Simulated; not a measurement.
# Nb6Pb2, a composed functional: a self-consistent calculation at fixed positions

Program: an electronic-structure code (development build), plane waves with its own PAW datasets. The cell matches entry 1522362 of the Crystallography Open Database, at 1.004 times its volume per atom.

## Input

Lengths are in Å, energies in eV and positions fractional. Keys for the starting density, mixing and convergence are left out.

```yaml
crystal:
  lattice:
    - [5.32573332, 0.0, 0.0]
    - [0.0, 5.32573332, 0.0]
    - [0.0, 0.0, 5.32573332]
  atoms:
    - { symbol: Nb, position: [0.25, 0.0, 0.5] }
    - { symbol: Nb, position: [0.5, 0.75, 0.0] }
    - { symbol: Nb, position: [0.75, 0.0, 0.5] }
    - { symbol: Nb, position: [0.5, 0.25, 0.0] }
    - { symbol: Nb, position: [0.0, 0.5, 0.75] }
    - { symbol: Nb, position: [0.0, 0.5, 0.25] }
    - { symbol: Pb, position: [0.0, 0.0, 0.0] }
    - { symbol: Pb, position: [0.5, 0.5, 0.5] }
kpoints:
  mp_grid: { grid: [4, 4, 4], shift: [0.0, 0.0, 0.0] }
magnetization:
  spin_polarized: false
scf:
  occupations: { method: fermi_dirac }
  lower_state_search: "off"
hamiltonian:
  pseudopotentials: { kind: paw }
  xc: { exchange: { pbe: 0.18, rpw86: 0.82 }, correlation: vwn5 }
basis:
  ecutwfc: 420
```

## Result

- Free energy: -51930.0089 eV per cell, -6491.2511 eV per atom (its zero depends on the PAW datasets)
- Energy extrapolated to zero smearing: -51929.8615 eV per cell
- Valence electrons: 106
- k-points at the start of the run: 10
- Spin: not polarised

Electrons near each atom are the smooth valence density's integral over a sphere (radii in Å: Nb 1.40, Pb 1.40). The spheres may overlap, only waves up to 11 Å⁻¹ are summed, and the values aren't ionic charges.

| Atom | Electrons |
|---|---|
| Nb 1 | 11.48 |
| Nb 2 | 11.48 |
| Nb 3 | 11.48 |
| Nb 4 | 11.48 |
| Nb 5 | 11.48 |
| Nb 6 | 11.48 |
| Pb 7 | 12.46 |
| Pb 8 | 12.46 |

Long-wave Fourier components of the smooth valence density, as its integral over the cell times exp(-iG·r), in electrons:

| h k l | d, Å | Re | Im |
|---|---|---|---|
| 0 1 1 | 3.766 | 1.41 | 0.00 |
| 0 1 -1 | 3.766 | 1.41 | 0.00 |
| 1 0 1 | 3.766 | 1.41 | 0.00 |
| 1 0 -1 | 3.766 | 1.41 | 0.00 |
| 1 1 0 | 3.766 | 1.41 | 0.00 |
| 1 -1 0 | 3.766 | 1.41 | 0.00 |
| 0 0 2 | 2.663 | 25.0 | 0.00 |
| 0 2 0 | 2.663 | 25.0 | 0.00 |
| 2 0 0 | 2.663 | 25.0 | 0.00 |
| 0 1 2 | 2.382 | 20.0 | 0.00 |
| 0 1 -2 | 2.382 | 20.0 | 0.00 |
| 0 2 1 | 2.382 | -20.0 | 0.00 |
| 0 2 -1 | 2.382 | -20.0 | 0.00 |
| 1 0 2 | 2.382 | -20.0 | 0.00 |

This state isn't known to be the ground state.
